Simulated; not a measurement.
# C3Mo2Ho2, a composed functional: a self-consistent calculation at fixed positions

Program: an electronic-structure code (development build), plane waves with its own PAW datasets. The cell is disordered. It was generated, and needn't be a real material.

## Input

Lengths are in Å, energies in eV and positions fractional. Keys for the starting density, mixing and convergence are left out.

```yaml
crystal:
  lattice:
    - [4.786706, 0.216571, -0.760374]
    - [0.666005, 4.349634, 0.337567]
    - [-0.329232, -0.323057, 5.097874]
  atoms:
    - { symbol: C, position: [0.418792, 0.558763, 0.437484] }
    - { symbol: C, position: [0.272045, 0.889904, 0.553527] }
    - { symbol: C, position: [0.161942, 0.051158, 0.864178] }
    - { symbol: Mo, position: [0.849795, 0.086297, 0.330041] }
    - { symbol: Mo, position: [0.54186, 0.690462, 0.092657] }
    - { symbol: Ho, position: [0.0065, 0.583406, 0.727426] }
    - { symbol: Ho, position: [0.596012, 0.175395, 0.778219] }
kpoints:
  mp_grid: { grid: [4, 4, 4], shift: [0.5, 0.0, 0.5] }
magnetization:
  spin_polarized: false
scf:
  occupations: { method: gaussian, width: 0.1051 }
  lower_state_search: standard
hamiltonian:
  pseudopotentials: { kind: paw }
  xc: { exchange: r2scan, correlation: pbe }
basis:
  ecutwfc: 500
```

## Result

- Free energy: -33332.8260 eV per cell, -4761.8323 eV per atom (its zero depends on the PAW datasets)
- Energy extrapolated to zero smearing: -33332.7536 eV per cell
- Valence electrons: 82
- k-points at the start of the run: 32
- Spin: not polarised

Electrons near each atom are the smooth valence density's integral over a sphere (radii in Å: C 1.06, Mo 1.40, Ho 1.40). The spheres may overlap, only waves up to 11 Å⁻¹ are summed, and the values aren't ionic charges.

| Atom | Electrons |
|---|---|
| C 1 | 3.72 |
| C 2 | 3.87 |
| C 3 | 3.70 |
| Mo 4 | 12.67 |
| Mo 5 | 12.84 |
| Ho 6 | 19.26 |
| Ho 7 | 19.50 |

Long-wave Fourier components of the smooth valence density, as the integral over the cell of the density times exp(-iG·r), in electrons:

| h k l | d, Å | Re | Im |
|---|---|---|---|
| 0 0 1 | 4.985 | 0.59 | 20.9 |
| 1 0 0 | 4.647 | -2.63 | 13.0 |
| 0 1 0 | 4.336 | 0.73 | -0.21 |
| 1 0 -1 | 3.865 | -13.5 | -2.59 |
| 1 1 0 | 3.514 | 3.18 | 13.0 |
| 0 1 1 | 3.349 | 5.42 | -4.69 |
| 0 1 -1 | 3.199 | -7.62 | 9.28 |
| 1 1 -1 | 3.072 | 16.0 | 9.77 |
| 1 0 1 | 3.070 | -7.92 | 6.42 |
| 1 -1 0 | 2.911 | -16.7 | -0.47 |
| 1 -1 -1 | 2.728 | -19.0 | 24.7 |
| 1 1 1 | 2.707 | -21.3 | -20.5 |
| 0 0 2 | 2.493 | -20.5 | 2.20 |
| 1 0 -2 | 2.439 | -3.91 | -11.2 |

This state isn't known to be the ground state. Spin polarisation was switched off, and a magnetic state may lie much lower.
